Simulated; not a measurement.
# Pd10In6, a composed functional: a self-consistent calculation at fixed positions

Program: an electronic-structure code (development build), plane waves with its own PAW datasets. The cell is strained, with displaced atoms. It was generated, and needn't be a real material.

## Input

Lengths are in Å, energies in eV and positions fractional. Keys for the starting density, mixing and convergence are left out.

```yaml
crystal:
  lattice:
    - [11.159976, -0.061965, 0.008597]
    - [-0.031489, 5.672097, -0.003083]
    - [0.003307, -0.002334, 4.381526]
  atoms:
    - { symbol: Pd, position: [0.231946, 0.073767, 0.995853] }
    - { symbol: Pd, position: [0.774505, 0.915167, 0.999348] }
    - { symbol: Pd, position: [0.729812, 0.403314, 0.000591] }
    - { symbol: Pd, position: [0.266526, 0.577879, 0.993362] }
    - { symbol: In, position: [0.153962, 0.334771, 0.504516] }
    - { symbol: In, position: [0.861178, 0.66142, 0.499907] }
    - { symbol: In, position: [0.644665, 0.156311, 0.492161] }
    - { symbol: In, position: [0.342227, 0.849294, 0.491014] }
    - { symbol: Pd, position: [0.998424, 0.49796, 0.004866] }
    - { symbol: Pd, position: [0.504631, 0.014497, 0.994143] }
    - { symbol: Pd, position: [0.386177, 0.323455, 0.502883] }
    - { symbol: Pd, position: [0.606268, 0.664206, 0.514598] }
    - { symbol: Pd, position: [0.887685, 0.183987, 0.503747] }
    - { symbol: Pd, position: [0.111998, 0.821084, 0.495543] }
    - { symbol: In, position: [3.5e-05, 0.001436, 0.000958] }
    - { symbol: In, position: [0.499487, 0.497281, 0.015581] }
kpoints:
  mp_grid: { grid: [2, 3, 4], shift: [0.0, 0.5, 0.0] }
magnetization:
  spin_polarized: false
scf:
  occupations: { method: methfessel_paxton, width: 0.0274 }
  lower_state_search: "off"
hamiltonian:
  pseudopotentials: { kind: paw }
  xc: { exchange: { rpw86: 0.11, pbe: 0.89 }, correlation: pbe }
basis:
  ecutwfc: 420
```

## Result

- Free energy: -103404.4066 eV per cell, -6462.7754 eV per atom (its zero depends on the PAW datasets)
- Energy extrapolated to zero smearing: -103404.4066 eV per cell
- Valence electrons: 258
- k-points at the start of the run: 14
- Spin: not polarised

Electrons near each atom are the smooth valence density's integral over a sphere (radii in Å: Pd 1.40, In 1.40). The spheres may overlap, only waves up to 11 Å⁻¹ are summed, and the values aren't ionic charges.

| Atom | Electrons |
|---|---|
| Pd 1 | 17.34 |
| Pd 2 | 17.30 |
| Pd 3 | 17.28 |
| Pd 4 | 17.31 |
| In 5 | 11.57 |
| In 6 | 11.53 |
| In 7 | 11.55 |
| In 8 | 11.57 |
| Pd 9 | 17.21 |
| Pd 10 | 17.21 |
| Pd 11 | 17.35 |
| Pd 12 | 17.28 |
| Pd 13 | 17.30 |
| Pd 14 | 17.35 |
| In 15 | 11.71 |
| In 16 | 11.71 |

Long-wave Fourier components of the smooth valence density, as its integral over the cell times exp(-iG·r), in electrons:

| h k l | d, Å | Re | Im |
|---|---|---|---|
| 1 0 0 | 11.159 | 0.94 | -1.41 |
| 0 1 0 | 5.672 | -0.08 | -3.71 |
| 2 0 0 | 5.580 | -9.70 | 0.24 |
| 1 -1 0 | 5.079 | 2.48 | -3.59 |
| 1 1 0 | 5.034 | 6.51 | 2.90 |
| 0 0 1 | 4.381 | 9.73 | 0.83 |
| 1 0 1 | 4.080 | 0.27 | 1.31 |
| 1 0 -1 | 4.076 | 0.32 | 2.56 |
| 2 -1 0 | 4.000 | -14.6 | -0.35 |
| 2 1 0 | 3.956 | 10.4 | 0.33 |
| 3 0 0 | 3.720 | -1.72 | 7.79 |
| 0 1 -1 | 3.469 | 1.46 | -1.29 |
| 0 1 1 | 3.466 | 1.29 | -0.92 |
| 2 0 1 | 3.449 | -5.86 | -1.43 |

This state isn't known to be the ground state.
